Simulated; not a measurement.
# Al2H6, PBE: a self-consistent calculation at fixed positions

Program: an electronic-structure code (development build), plane waves with its own PAW datasets. The cell is strained, with displaced atoms. It was generated, and needn't be a real material.

## Input

Lengths are in Å, energies in eV and positions fractional. Keys for the starting density, mixing and convergence are left out.

```yaml
crystal:
  lattice:
    - [2.237416, 3.920777, 0.154004]
    - [-2.125374, 3.856089, -0.005493]
    - [0.103698, -2.516465, 3.915957]
  atoms:
    - { symbol: Al, position: [0.012541, 0.00539, 0.993732] }
    - { symbol: Al, position: [0.521371, 0.468135, 0.502767] }
    - { symbol: H, position: [0.862414, 0.622966, 0.74367] }
    - { symbol: H, position: [0.222669, 0.849876, 0.75335] }
    - { symbol: H, position: [0.65256, 0.231732, 0.745936] }
    - { symbol: H, position: [0.124795, 0.386452, 0.226794] }
    - { symbol: H, position: [0.739787, 0.119741, 0.236772] }
    - { symbol: H, position: [0.390617, 0.728076, 0.237112] }
kpoints:
  mp_grid: { grid: [5, 5, 5], shift: [0.5, 0.0, 0.5] }
magnetization:
  spin_polarized: false
scf:
  occupations: { method: fermi_dirac }
  lower_state_search: "off"
hamiltonian:
  pseudopotentials: { kind: paw }
  xc: pbe
basis:
  ecutwfc: 420
```

## Result

- Free energy: -1169.6506 eV per cell, -146.2063 eV per atom (its zero depends on the PAW datasets)
- Energy extrapolated to zero smearing: -1169.6506 eV per cell
- Valence electrons: 12
- k-points at the start of the run: 63
- Spin: not polarised

Electrons near each atom are the smooth valence density's integral over a sphere (radii in Å: Al 1.40, H 0.66). The spheres may overlap, only waves up to 11 Å⁻¹ are summed, and the values aren't ionic charges.

| Atom | Electrons |
|---|---|
| Al 1 | 2.63 |
| Al 2 | 2.52 |
| H 3 | 0.72 |
| H 4 | 0.82 |
| H 5 | 0.78 |
| H 6 | 0.72 |
| H 7 | 0.77 |
| H 8 | 0.71 |

Long-wave Fourier components of the smooth valence density, as its integral over the cell times exp(-iG·r), in electrons:

| h k l | d, Å | Re | Im |
|---|---|---|---|
| 0 0 1 | 3.956 | 0.23 | 0.08 |
| 1 0 0 | 3.746 | 0.12 | 0.27 |
| 1 1 -1 | 3.653 | -0.02 | -0.43 |
| 0 1 0 | 3.535 | -0.12 | -0.05 |
| 1 1 0 | 3.306 | 2.14 | 0.18 |
| 0 1 -1 | 3.237 | 1.88 | -0.07 |
| 1 0 -1 | 3.112 | 1.78 | -0.60 |
| 1 0 1 | 2.446 | -0.43 | 0.08 |
| 1 1 -2 | 2.317 | -0.76 | -0.32 |
| 0 1 1 | 2.280 | -0.57 | 0.08 |
| 2 1 -1 | 2.253 | -1.87 | -0.34 |
| 1 2 -1 | 2.200 | -1.25 | 0.07 |
| 1 -1 0 | 2.177 | -1.69 | 0.12 |
| 1 1 1 | 2.059 | 0.05 | 0.17 |

This state isn't known to be the ground state.
